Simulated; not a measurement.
# O8Ta2Y2, PBEsol: a self-consistent calculation at fixed positions

Program: an electronic-structure code (development build), plane waves with its own PAW datasets. The cell is disordered. It was generated, and needn't be a real material.

## Input

Lengths are in Å, energies in eV and positions fractional. Keys for the starting density, mixing and convergence are left out.

```yaml
crystal:
  lattice:
    - [5.673364, -0.653325, 0.309548]
    - [-0.289992, 5.668628, 0.465565]
    - [-0.250232, 1.235451, 4.763505]
  atoms:
    - { symbol: O, position: [0.462219, 0.391181, 0.34676] }
    - { symbol: O, position: [0.755197, 0.558428, 0.214021] }
    - { symbol: O, position: [0.088241, 0.178968, 0.04366] }
    - { symbol: O, position: [0.524631, 0.758003, 0.063809] }
    - { symbol: Ta, position: [0.006022, 0.357221, 0.556869] }
    - { symbol: Ta, position: [0.135764, 0.655332, 0.946365] }
    - { symbol: "Y", position: [0.636643, 0.688694, 0.605892] }
    - { symbol: "Y", position: [0.662888, 0.179851, 0.084809] }
    - { symbol: O, position: [0.228851, 0.947696, 0.483351] }
    - { symbol: O, position: [0.533884, 0.069022, 0.659337] }
    - { symbol: O, position: [0.382698, 0.283035, 0.697364] }
    - { symbol: O, position: [0.815632, 0.847302, 0.977498] }
kpoints:
  mp_grid: { grid: [3, 4, 4], shift: [0.5, 0.0, 0.5] }
magnetization:
  spin_polarized: false
scf:
  occupations: { method: cold, width: 0.0434 }
  lower_state_search: "off"
hamiltonian:
  pseudopotentials: { kind: paw }
  xc: pbesol
basis:
  ecutwfc: 420
```

## Result

- Free energy: -31672.0274 eV per cell, -2639.3356 eV per atom (its zero depends on the PAW datasets)
- Energy extrapolated to zero smearing: -31672.0278 eV per cell
- Valence electrons: 96
- k-points at the start of the run: 24
- Spin: not polarised

Electrons near each atom are the smooth valence density's integral over a sphere (radii in Å: O 0.95, Ta 1.40, Y 1.40). The spheres may overlap, only waves up to 11 Å⁻¹ are summed, and the values aren't ionic charges.

| Atom | Electrons |
|---|---|
| O 1 | 5.48 |
| O 2 | 5.62 |
| O 3 | 5.43 |
| O 4 | 5.60 |
| Ta 5 | 10.94 |
| Ta 6 | 10.84 |
| Y 7 | 8.97 |
| Y 8 | 9.00 |
| O 9 | 5.37 |
| O 10 | 5.50 |
| O 11 | 5.54 |
| O 12 | 5.60 |

Long-wave Fourier components of the smooth valence density, as the integral over the cell of the density times exp(-iG·r), in electrons:

| h k l | d, Å | Re | Im |
|---|---|---|---|
| 1 0 0 | 5.644 | -5.07 | 4.61 |
| 0 1 0 | 5.304 | -6.02 | -1.75 |
| 0 0 1 | 4.648 | 4.09 | 3.95 |
| 0 1 1 | 4.266 | 3.34 | 13.2 |
| 1 -1 0 | 4.216 | -0.33 | 0.29 |
| 1 0 1 | 3.638 | 11.2 | 6.22 |
| 1 1 0 | 3.589 | -9.53 | -2.20 |
| 1 -1 -1 | 3.585 | 0.32 | 8.80 |
| 1 0 -1 | 3.539 | -0.69 | 4.36 |
| 1 1 1 | 3.246 | -0.24 | 2.98 |
| 0 1 -1 | 3.033 | 3.95 | 4.90 |
| 2 0 0 | 2.822 | 4.99 | -14.1 |
| 1 -1 1 | 2.803 | -5.24 | 2.36 |
| 0 2 1 | 2.725 | -11.2 | -18.6 |

This state isn't known to be the ground state.
